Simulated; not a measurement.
# W4Te8, r2SCAN: a self-consistent calculation at fixed positions

Program: an electronic-structure code (development build), plane waves with its own PAW datasets. The cell matches entry 2310355 of the Crystallography Open Database, at 0.980 times its volume per atom.

## Input

Lengths are in Å, energies in eV and positions fractional. Keys for the starting density, mixing and convergence are left out.

```yaml
crystal:
  lattice:
    - [6.240385, 0.0, 0.0]
    - [0.0, 3.472841, 0.0]
    - [0.0, 0.0, 13.976795]
  atoms:
    - { symbol: W, position: [0.5414, 0.0, 0.9851] }
    - { symbol: W, position: [0.4586, 0.5, 0.4851] }
    - { symbol: W, position: [0.9005, 0.5, 0.0] }
    - { symbol: W, position: [0.0995, 0.0, 0.5] }
    - { symbol: Te, position: [0.2941, 0.5, 0.0965] }
    - { symbol: Te, position: [0.7059, 0.0, 0.5965] }
    - { symbol: Te, position: [0.3559, 0.0, 0.3449] }
    - { symbol: Te, position: [0.6441, 0.5, 0.8449] }
    - { symbol: Te, position: [0.8517, 0.5, 0.3893] }
    - { symbol: Te, position: [0.1483, 0.0, 0.8893] }
    - { symbol: Te, position: [0.8002, 0.0, 0.14] }
    - { symbol: Te, position: [0.1998, 0.5, 0.64] }
kpoints:
  mp_grid: { grid: [3, 5, 2], shift: [0.0, 0.0, 0.5] }
magnetization:
  spin_polarized: false
scf:
  occupations: { method: fermi_dirac }
  lower_state_search: "off"
hamiltonian:
  pseudopotentials: { kind: paw }
  xc: r2scan
basis:
  ecutwfc: 500
```

## Result

- Free energy: -97549.0612 eV per cell, -8129.0884 eV per atom (its zero depends on the PAW datasets)
- Energy extrapolated to zero smearing: -97549.0186 eV per cell
- Valence electrons: 184
- k-points at the start of the run: 6
- Spin: not polarised

Electrons near each atom are the smooth valence density's integral over a sphere (radii in Å: W 1.40, Te 1.40). The spheres may overlap, only waves up to 11 Å⁻¹ are summed, and the values aren't ionic charges.

| Atom | Electrons |
|---|---|
| W 1 | 12.52 |
| W 2 | 12.52 |
| W 3 | 12.53 |
| W 4 | 12.53 |
| Te 5 | 14.21 |
| Te 6 | 14.21 |
| Te 7 | 14.27 |
| Te 8 | 14.27 |
| Te 9 | 14.22 |
| Te 10 | 14.22 |
| Te 11 | 14.27 |
| Te 12 | 14.27 |

Long-wave Fourier components of the smooth valence density, as its integral over the cell times exp(-iG·r), in electrons:

| h k l | d, Å | Re | Im |
|---|---|---|---|
| 0 0 2 | 6.988 | 47.8 | 4.40 |
| 1 0 0 | 6.240 | -3.24 | 0.00 |
| 1 0 1 | 5.698 | 0.72 | 9.68 |
| 1 0 -1 | 5.698 | -0.72 | 9.68 |
| 1 0 2 | 4.655 | 1.56 | -4.60 |
| 1 0 -2 | 4.655 | 1.56 | 4.60 |
| 1 0 3 | 3.733 | -0.10 | -6.21 |
| 1 0 -3 | 3.733 | 0.10 | -6.21 |
| 0 0 4 | 3.494 | -37.7 | -6.92 |
| 0 1 1 | 3.370 | 0.37 | -6.34 |
| 0 1 -1 | 3.370 | 0.37 | 6.34 |
| 2 0 0 | 3.120 | -24.4 | 0.00 |
| 1 0 4 | 3.049 | -4.91 | 12.2 |
| 1 0 -4 | 3.049 | -4.91 | -12.2 |

This state isn't known to be the ground state.
